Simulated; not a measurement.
# NSc, PBE: a self-consistent calculation at fixed positions

Program: an electronic-structure code (development build), plane waves with its own PAW datasets. The cell is a known structure type with other elements put in, then strained and with its atoms displaced. It was generated, and needn't be a real material.

## Input

Lengths are in Å, energies in eV and positions fractional. Keys for the starting density, mixing and convergence are left out.

```yaml
crystal:
  lattice:
    - [0.011731, 2.31665, 2.298954]
    - [2.340487, 0.024903, 2.285782]
    - [2.324559, 2.28755, 0.040831]
  atoms:
    - { symbol: "N", position: [0.514149, 0.367338, 0.558878] }
    - { symbol: Sc, position: [0.022059, 0.059842, 0.901935] }
kpoints:
  mp_grid: { grid: [7, 7, 7], shift: [0.5, 0.0, 0.5] }
magnetization:
  spin_polarized: false
scf:
  occupations: { method: fermi_dirac }
  lower_state_search: "off"
hamiltonian:
  pseudopotentials: { kind: paw }
  xc: pbe
basis:
  ecutwfc: 420
```

## Result

- Free energy: -2522.7582 eV per cell, -1261.3791 eV per atom (its zero depends on the PAW datasets)
- Energy extrapolated to zero smearing: -2522.7582 eV per cell
- Valence electrons: 16
- k-points at the start of the run: 172
- Spin: not polarised

Electrons near each atom are the smooth valence density's integral over a sphere (radii in Å: N 1.02, Sc 1.40). The spheres may overlap, only waves up to 11 Å⁻¹ are summed, and the values aren't ionic charges.

| Atom | Electrons |
|---|---|
| N 1 | 4.99 |
| Sc 2 | 10.29 |

Long-wave Fourier components of the smooth valence density, as the integral over the cell of the density times exp(-iG·r), in electrons:

| h k l | d, Å | Re | Im |
|---|---|---|---|
| 1 1 1 | 2.681 | 2.76 | -0.59 |
| 1 0 0 | 2.663 | 2.51 | -0.51 |
| 0 1 0 | 2.642 | 3.21 | -4.45 |
| 0 0 1 | 2.617 | 1.72 | 4.41 |
| 0 1 1 | 2.326 | 7.29 | 2.41 |
| 1 0 1 | 2.289 | 6.69 | 1.04 |
| 1 1 0 | 2.271 | 6.06 | -0.55 |
| 1 2 1 | 1.635 | 3.22 | 0.46 |
| 1 -1 0 | 1.633 | 3.60 | -0.37 |
| 2 1 1 | 1.632 | 4.03 | 0.28 |
| 1 1 2 | 1.630 | 3.48 | 1.89 |
| 1 0 -1 | 1.615 | 3.26 | -1.53 |
| 0 1 -1 | 1.594 | 1.92 | -1.13 |
| 1 2 2 | 1.405 | 1.36 | 0.06 |

This state isn't known to be the ground state.
